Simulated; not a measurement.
# Sb4Lu2, r2SCAN: a self-consistent calculation at fixed positions

Program: an electronic-structure code (development build), plane waves with its own PAW datasets. The cell is a known structure type with other elements put in, at an estimated volume. It was generated, and needn't be a real material.

## Input

Lengths are in Å, energies in eV and positions fractional. Keys for the starting density, mixing and convergence are left out.

```yaml
crystal:
  lattice:
    - [4.954636, 0.0, 0.0]
    - [-2.477318, 4.290844, 0.0]
    - [0.0, 0.0, 7.83679]
  atoms:
    - { symbol: Sb, position: [0.3333, 0.6667, 0.454] }
    - { symbol: Sb, position: [0.6666, 0.3333, 0.954] }
    - { symbol: Sb, position: [0.3333, 0.6667, 0.046] }
    - { symbol: Sb, position: [0.6667, 0.3334, 0.546] }
    - { symbol: Lu, position: [0.0, 0.0, 0.25] }
    - { symbol: Lu, position: [0.0, 0.0, 0.75] }
kpoints:
  mp_grid: { grid: [4, 4, 3], shift: [0.0, 0.0, 0.0] }
magnetization:
  spin_polarized: false
scf:
  occupations: { method: gaussian, width: 0.0306 }
  lower_state_search: "off"
hamiltonian:
  pseudopotentials: { kind: paw }
  xc: r2scan
basis:
  ecutwfc: 500
```

## Result

- Free energy: -55484.2288 eV per cell, -9247.3715 eV per atom (its zero depends on the PAW datasets)
- Energy extrapolated to zero smearing: -55484.2282 eV per cell
- Valence electrons: 110
- k-points at the start of the run: 17
- Spin: not polarised

Electrons near each atom are the smooth valence density's integral over a sphere (radii in Å: Sb 1.40, Lu 1.40). The spheres may overlap, only waves up to 11 Å⁻¹ are summed, and the values aren't ionic charges.

| Atom | Electrons |
|---|---|
| Sb 1 | 13.15 |
| Sb 2 | 13.15 |
| Sb 3 | 13.15 |
| Sb 4 | 13.15 |
| Lu 5 | 22.71 |
| Lu 6 | 22.71 |

Long-wave Fourier components of the smooth valence density, as its integral over the cell times exp(-iG·r), in electrons:

| h k l | d, Å | Re | Im |
|---|---|---|---|
| 0 1 0 | 4.291 | 17.8 | 0.00 |
| 1 0 0 | 4.291 | 17.8 | 0.00 |
| 1 -1 0 | 4.291 | 17.8 | -0.01 |
| 0 0 2 | 3.918 | -3.02 | 0.00 |
| 0 1 1 | 3.764 | 10.3 | 0.00 |
| 0 1 -1 | 3.764 | -10.3 | 0.00 |
| 1 0 1 | 3.764 | -10.3 | 0.00 |
| 1 0 -1 | 3.764 | 10.3 | 0.00 |
| 1 -1 1 | 3.764 | 10.3 | 0.00 |
| 1 -1 -1 | 3.764 | -10.3 | 0.00 |
| 0 1 2 | 2.893 | -47.8 | 0.00 |
| 0 1 -2 | 2.893 | -47.9 | 0.00 |
| 1 0 2 | 2.893 | -47.8 | 0.00 |
| 1 0 -2 | 2.893 | -47.9 | 0.00 |

This state isn't known to be the ground state.
